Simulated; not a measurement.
# I2Pb, PBE: a self-consistent calculation at fixed positions

Program: an electronic-structure code (development build), plane waves with its own PAW datasets. The cell is a known structure type with other elements put in, at an estimated volume. It was generated, and needn't be a real material.

## Input

Lengths are in Å, energies in eV and positions fractional. Keys for the starting density, mixing and convergence are left out.

```yaml
crystal:
  lattice:
    - [0.0, 3.631546, 3.631546]
    - [3.631546, 0.0, 3.631546]
    - [3.631546, 3.631546, 0.0]
  atoms:
    - { symbol: I, position: [0.25, 0.25, 0.25] }
    - { symbol: I, position: [0.75, 0.75, 0.75] }
    - { symbol: Pb, position: [0.0, 0.0, 0.0] }
kpoints:
  mp_grid: { grid: [4, 4, 4], shift: [0.0, 0.0, 0.0] }
magnetization:
  spin_polarized: false
scf:
  occupations: { method: cold, width: 0.1531 }
  lower_state_search: "off"
hamiltonian:
  pseudopotentials: { kind: paw }
  xc: pbe
basis:
  ecutwfc: 420
```

## Result

- Free energy: -26932.8971 eV per cell, -8977.6324 eV per atom (its zero depends on the PAW datasets)
- Energy extrapolated to zero smearing: -26932.8971 eV per cell
- Valence electrons: 48
- k-points at the start of the run: 8
- Spin: not polarised

Electrons near each atom are the smooth valence density's integral over a sphere (radii in Å: I 1.40, Pb 1.40). The spheres may overlap, only waves up to 11 Å⁻¹ are summed, and the values aren't ionic charges.

| Atom | Electrons |
|---|---|
| I 1 | 15.21 |
| I 2 | 15.21 |
| Pb 3 | 11.90 |

Long-wave Fourier components of the smooth valence density, as its integral over the cell times exp(-iG·r), in electrons:

| h k l | d, Å | Re | Im |
|---|---|---|---|
| 0 0 1 | 4.193 | 9.74 | 0.00 |
| 0 1 0 | 4.193 | 9.74 | 0.00 |
| 1 0 0 | 4.193 | 9.74 | 0.00 |
| 1 1 1 | 4.193 | 9.74 | 0.00 |
| 0 1 1 | 3.631 | -14.7 | 0.00 |
| 1 0 1 | 3.631 | -14.7 | 0.00 |
| 1 1 0 | 3.631 | -14.7 | 0.00 |
| 0 1 -1 | 2.568 | 23.7 | 0.00 |
| 1 0 -1 | 2.568 | 23.7 | 0.00 |
| 1 1 2 | 2.568 | 23.7 | 0.00 |
| 1 2 1 | 2.568 | 23.7 | 0.00 |
| 1 -1 0 | 2.568 | 23.7 | 0.00 |
| 2 1 1 | 2.568 | 23.7 | 0.00 |
| 0 1 2 | 2.190 | 4.96 | 0.00 |

This state isn't known to be the ground state.
